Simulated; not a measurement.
# NSr2H, r2SCAN: a self-consistent calculation at fixed positions

Program: an electronic-structure code (development build), plane waves with its own PAW datasets. The cell is a known structure type with other elements put in, at an estimated volume. It was generated, and needn't be a real material.

## Input

Lengths are in Å, energies in eV and positions fractional. Keys for the starting density, mixing and convergence are left out.

```yaml
crystal:
  lattice:
    - [3.861889, 0.0, 0.0]
    - [-1.930945, 3.344496, 0.0]
    - [0.0, -2.229661, 6.55255]
  atoms:
    - { symbol: "N", position: [0.5, 0.0, 0.5] }
    - { symbol: Sr, position: [0.24004, 0.48008, 0.72012] }
    - { symbol: Sr, position: [0.75996, 0.51992, 0.27988] }
    - { symbol: H, position: [0.0, 0.0, 0.0] }
kpoints:
  mp_grid: { grid: [6, 6, 3], shift: [0.0, 0.0, 0.0] }
magnetization:
  spin_polarized: false
scf:
  occupations: { method: methfessel_paxton, width: 0.0351 }
  lower_state_search: "off"
hamiltonian:
  pseudopotentials: { kind: paw }
  xc: r2scan
basis:
  ecutwfc: 500
```

## Result

- Free energy: -7513.9517 eV per cell, -1878.4879 eV per atom (its zero depends on the PAW datasets)
- Energy extrapolated to zero smearing: -7513.9517 eV per cell
- Valence electrons: 26
- k-points at the start of the run: 34
- Spin: not polarised

Electrons near each atom are the smooth valence density's integral over a sphere (radii in Å: N 1.02, Sr 1.40, H 0.66). The spheres may overlap, only waves up to 11 Å⁻¹ are summed, and the values aren't ionic charges.

| Atom | Electrons |
|---|---|
| N 1 | 4.68 |
| Sr 2 | 8.08 |
| Sr 3 | 8.08 |
| H 4 | 0.61 |

Long-wave Fourier components of the smooth valence density, as its integral over the cell times exp(-iG·r), in electrons:

| h k l | d, Å | Re | Im |
|---|---|---|---|
| 0 0 1 | 6.553 | -7.07 | 0.00 |
| 1 0 0 | 3.297 | -2.38 | 0.00 |
| 1 -1 0 | 3.297 | -2.38 | 0.00 |
| 0 1 -1 | 3.297 | -2.38 | 0.00 |
| 0 0 2 | 3.276 | -4.87 | 0.00 |
| 1 0 -1 | 3.166 | -5.24 | 0.00 |
| 0 1 0 | 3.166 | -5.24 | 0.00 |
| 1 -1 1 | 3.166 | -5.24 | 0.00 |
| 1 0 1 | 2.765 | 12.3 | 0.00 |
| 0 1 -2 | 2.765 | 12.3 | 0.00 |
| 1 -1 -1 | 2.765 | 12.3 | 0.00 |
| 0 0 3 | 2.184 | 1.15 | 0.00 |
| 1 0 2 | 2.151 | -3.87 | 0.00 |
| 0 1 -3 | 2.151 | -3.87 | 0.00 |

This state isn't known to be the ground state.
